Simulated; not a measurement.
# La2Nb2O8, r2SCAN +U: a self-consistent calculation at fixed positions

Program: an electronic-structure code (development build), plane waves with its own PAW datasets. The cell is a known structure type with other elements put in, at an estimated volume. It was generated, and needn't be a real material.

## Input

Lengths are in Å, energies in eV and positions fractional. Keys for the starting density, mixing and convergence are left out.

```yaml
crystal:
  lattice:
    - [3.921633, 0.0, 0.0]
    - [1.960816, -7.353348, 0.0]
    - [0.0, 0.0, -5.613572]
  atoms:
    - { symbol: La, position: [0.16901, 0.66198, 0.8232] }
    - { symbol: La, position: [0.83099, 0.33802, 0.3232] }
    - { symbol: Nb, position: [0.41567, 0.16866, 0.7906] }
    - { symbol: Nb, position: [0.58433, 0.83134, 0.2906] }
    - { symbol: O, position: [0.30386, 0.39228, 0.5848] }
    - { symbol: O, position: [0.69614, 0.60772, 0.0848] }
    - { symbol: O, position: [0.33452, 0.33096, 0.0551] }
    - { symbol: O, position: [0.66548, 0.66904, 0.5551] }
    - { symbol: O, position: [0.46936, 0.06128, 0.4495] }
    - { symbol: O, position: [0.53064, 0.93872, 0.9495] }
    - { symbol: O, position: [0.91366, 0.17268, 0.75] }
    - { symbol: O, position: [0.08634, 0.82732, 0.25] }
kpoints:
  mp_grid: { grid: [5, 3, 3], shift: [0.0, 0.0, 0.5] }
magnetization:
  spin_polarized: false
scf:
  occupations: { method: fermi_dirac }
  lower_state_search: "off"
hamiltonian:
  pseudopotentials: { kind: paw }
  xc: r2scan
  hubbard:
    projectors: all-electron-ortho-atomic
    sites:
      - { species: La, l: f, u_eff: 4.65 }
      - { species: O, l: p, u_eff: 4.79 }
basis:
  ecutwfc: 500
```

## Result

- Free energy: -26207.9744 eV per cell, -2183.9979 eV per atom (its zero depends on the PAW datasets)
- Energy extrapolated to zero smearing: -26207.9744 eV per cell
- Valence electrons: 96
- k-points at the start of the run: 16
- Spin: not polarised

Electrons near each atom are the smooth valence density's integral over a sphere (radii in Å: La 1.40, Nb 1.40, O 0.95). The spheres may overlap, only waves up to 11 Å⁻¹ are summed, and the values aren't ionic charges.

| Atom | Electrons |
|---|---|
| La 1 | 8.04 |
| La 2 | 8.04 |
| Nb 3 | 12.01 |
| Nb 4 | 12.01 |
| O 5 | 5.87 |
| O 6 | 5.87 |
| O 7 | 5.86 |
| O 8 | 5.86 |
| O 9 | 5.87 |
| O 10 | 5.87 |
| O 11 | 5.88 |
| O 12 | 5.88 |

Eigenvalues of the Hubbard occupation matrices (for one spin):

- La 1 4f: 0.01 0.01 0.01 0.01 0.01 0.01 0.02
- La 2 4f: 0.01 0.01 0.01 0.01 0.01 0.01 0.02
- O 5 2p: 0.83 0.84 0.85
- O 6 2p: 0.83 0.84 0.85
- O 7 2p: 0.82 0.83 0.85
- O 8 2p: 0.82 0.83 0.85
- O 9 2p: 0.82 0.85 0.85
- O 10 2p: 0.82 0.85 0.85
- O 11 2p: 0.81 0.85 0.86
- O 12 2p: 0.81 0.85 0.86

Long-wave Fourier components of the smooth valence density, as the integral over the cell of the density times exp(-iG·r), in electrons:

| h k l | d, Å | Re | Im |
|---|---|---|---|
| 0 1 0 | 7.353 | 2.99 | 0.00 |
| 0 1 1 | 4.462 | 13.9 | 1.83 |
| 0 1 -1 | 4.462 | -13.9 | 1.83 |
| 1 0 0 | 3.789 | -18.6 | 0.00 |
| 1 1 0 | 3.789 | -18.6 | 0.00 |
| 0 2 0 | 3.677 | -14.5 | 0.00 |
| 1 0 1 | 3.141 | 9.69 | -3.28 |
| 1 0 -1 | 3.141 | -9.69 | -3.28 |
| 1 1 1 | 3.141 | -9.69 | 3.28 |
| 1 1 -1 | 3.141 | 9.69 | 3.28 |
| 0 2 1 | 3.076 | 21.4 | -0.39 |
| 0 2 -1 | 3.076 | -21.4 | -0.39 |
| 1 2 0 | 3.062 | 1.08 | 0.00 |
| 1 -1 0 | 3.062 | 1.08 | 0.00 |

This state isn't known to be the ground state.
